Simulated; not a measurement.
# Pd4In2, r2SCAN: a self-consistent calculation at fixed positions

Program: an electronic-structure code (development build), plane waves with its own PAW datasets. The cell is a known structure type with other elements put in, then strained and with its atoms displaced. It was generated, and needn't be a real material.

## Input

Lengths are in Å, energies in eV and positions fractional. Keys for the starting density, mixing and convergence are left out.

```yaml
crystal:
  lattice:
    - [2.179697, 3.778607, -0.005305]
    - [-2.184701, 3.781495, -0.001903]
    - [-0.004145, -0.005071, 5.316989]
  atoms:
    - { symbol: Pd, position: [0.337909, 0.329011, 0.235728] }
    - { symbol: Pd, position: [0.662128, 0.64974, 0.735224] }
    - { symbol: Pd, position: [0.994665, 0.997934, 0.991506] }
    - { symbol: Pd, position: [0.008838, 0.995026, 0.490724] }
    - { symbol: In, position: [0.34488, 0.323632, 0.738847] }
    - { symbol: In, position: [0.676125, 0.651563, 0.252864] }
kpoints:
  mp_grid: { grid: [5, 5, 4], shift: [0.5, 0.5, 0.0] }
magnetization:
  spin_polarized: false
scf:
  occupations: { method: cold, width: 0.0771 }
  lower_state_search: "off"
hamiltonian:
  pseudopotentials: { kind: paw }
  xc: r2scan
basis:
  ecutwfc: 500
```

## Result

- Free energy: -39168.8159 eV per cell, -6528.1360 eV per atom (its zero depends on the PAW datasets)
- Energy extrapolated to zero smearing: -39168.8158 eV per cell
- Valence electrons: 98
- k-points at the start of the run: 51
- Spin: not polarised

Electrons near each atom are the smooth valence density's integral over a sphere (radii in Å: Pd 1.40, In 1.40). The spheres may overlap, only waves up to 11 Å⁻¹ are summed, and the values aren't ionic charges.

| Atom | Electrons |
|---|---|
| Pd 1 | 17.72 |
| Pd 2 | 17.73 |
| Pd 3 | 17.53 |
| Pd 4 | 17.56 |
| In 5 | 11.92 |
| In 6 | 11.92 |

Long-wave Fourier components of the smooth valence density, as its integral over the cell times exp(-iG·r), in electrons:

| h k l | d, Å | Re | Im |
|---|---|---|---|
| 0 0 1 | 5.317 | -0.98 | -0.11 |
| 0 1 0 | 3.782 | 3.48 | -1.09 |
| 1 1 0 | 3.780 | 6.64 | -0.60 |
| 1 0 0 | 3.778 | 3.84 | 0.30 |
| 1 1 -1 | 3.084 | -7.51 | 1.24 |
| 1 0 -1 | 3.083 | 7.41 | 0.46 |
| 0 1 1 | 3.082 | -6.36 | -2.05 |
| 0 1 -1 | 3.081 | 7.32 | -1.33 |
| 1 1 1 | 3.078 | 7.94 | 3.68 |
| 1 0 1 | 3.076 | -6.59 | -1.40 |
| 0 0 2 | 2.659 | -13.2 | -2.18 |
| 1 2 0 | 2.184 | 43.9 | 3.73 |
| 1 -1 0 | 2.182 | 44.1 | -3.20 |
| 2 1 0 | 2.181 | 44.0 | 0.54 |

This state isn't known to be the ground state.
